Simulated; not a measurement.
# F12Na2Mn2Cs4, r2SCAN: a self-consistent calculation at fixed positions

Program: an electronic-structure code (development build), plane waves with its own PAW datasets. The cell is disordered. It was generated, and needn't be a real material.

## Input

Lengths are in Å, energies in eV and positions fractional. Keys for the starting density, mixing and convergence are left out.

```yaml
crystal:
  lattice:
    - [6.813569, -0.662519, 0.641644]
    - [-0.692637, 6.930192, 0.355616]
    - [-0.258501, 1.009427, 7.828115]
  atoms:
    - { symbol: F, position: [0.250884, 0.031554, 0.093608] }
    - { symbol: F, position: [0.994659, 0.716561, 0.032974] }
    - { symbol: F, position: [0.687805, 0.827278, 0.551912] }
    - { symbol: F, position: [0.034963, 0.118331, 0.954593] }
    - { symbol: F, position: [0.190106, 0.451441, 0.806307] }
    - { symbol: F, position: [0.385228, 0.305775, 0.68311] }
    - { symbol: F, position: [0.48016, 0.609959, 0.782599] }
    - { symbol: F, position: [0.974256, 0.327791, 0.892763] }
    - { symbol: F, position: [0.287733, 0.629878, 0.903395] }
    - { symbol: F, position: [0.43498, 0.626582, 0.579523] }
    - { symbol: F, position: [0.56838, 0.31672, 0.050749] }
    - { symbol: F, position: [0.270317, 0.249004, 0.882064] }
    - { symbol: Na, position: [0.095668, 0.111059, 0.667753] }
    - { symbol: Na, position: [0.776889, 0.8069, 0.8248] }
    - { symbol: Mn, position: [0.455431, 0.029991, 0.806327] }
    - { symbol: Mn, position: [0.725312, 0.090387, 0.022586] }
    - { symbol: Cs, position: [0.047417, 0.351668, 0.216057] }
    - { symbol: Cs, position: [0.782241, 0.428904, 0.625485] }
    - { symbol: Cs, position: [0.453228, 0.066629, 0.386037] }
    - { symbol: Cs, position: [0.578558, 0.631329, 0.215396] }
kpoints:
  mp_grid: { grid: [3, 3, 3], shift: [0.0, 0.5, 0.5] }
magnetization:
  spin_polarized: false
scf:
  occupations: { method: fermi_dirac, width: 0.0417 }
  lower_state_search: "off"
hamiltonian:
  pseudopotentials: { kind: paw }
  xc: r2scan
basis:
  ecutwfc: 500
```

## Result

- Free energy: -43216.2395 eV per cell, -2160.8120 eV per atom (its zero depends on the PAW datasets)
- Energy extrapolated to zero smearing: -43216.1846 eV per cell
- Valence electrons: 168
- k-points at the start of the run: 14
- Spin: not polarised

Electrons near each atom are the smooth valence density's integral over a sphere (radii in Å: F 0.96, Na 1.40, Mn 1.40, Cs 1.40). The spheres may overlap, only waves up to 11 Å⁻¹ are summed, and the values aren't ionic charges.

| Atom | Electrons |
|---|---|
| F 1 | 6.65 |
| F 2 | 6.66 |
| F 3 | 6.70 |
| F 4 | 6.77 |
| F 5 | 6.73 |
| F 6 | 6.76 |
| F 7 | 6.66 |
| F 8 | 6.81 |
| F 9 | 6.66 |
| F 10 | 6.67 |
| F 11 | 6.68 |
| F 12 | 6.73 |
| Na 13 | 8.30 |
| Na 14 | 8.40 |
| Mn 15 | 13.94 |
| Mn 16 | 14.19 |
| Cs 17 | 6.69 |
| Cs 18 | 6.73 |
| Cs 19 | 6.72 |
| Cs 20 | 6.70 |

Long-wave Fourier components of the smooth valence density, as its integral over the cell times exp(-iG·r), in electrons:

| h k l | d, Å | Re | Im |
|---|---|---|---|
| 0 0 1 | 7.739 | 40.8 | 43.7 |
| 1 0 0 | 6.727 | -18.8 | -5.76 |
| 0 1 0 | 6.718 | 9.70 | -19.9 |
| 0 1 1 | 5.643 | 14.4 | -16.7 |
| 1 -1 0 | 5.320 | 11.5 | 17.5 |
| 1 0 1 | 5.305 | 26.3 | -10.5 |
| 1 0 -1 | 4.876 | 1.61 | 5.45 |
| 0 1 -1 | 4.647 | 7.00 | -13.6 |
| 1 -1 -1 | 4.572 | 3.34 | -11.2 |
| 1 1 0 | 4.336 | -17.2 | -2.60 |
| 1 -1 1 | 4.218 | -23.8 | 14.5 |
| 1 1 1 | 4.111 | 2.34 | 4.58 |
| 0 0 2 | 3.869 | 3.28 | 1.92 |
| 0 1 2 | 3.675 | 11.8 | 1.81 |

This state isn't known to be the ground state.
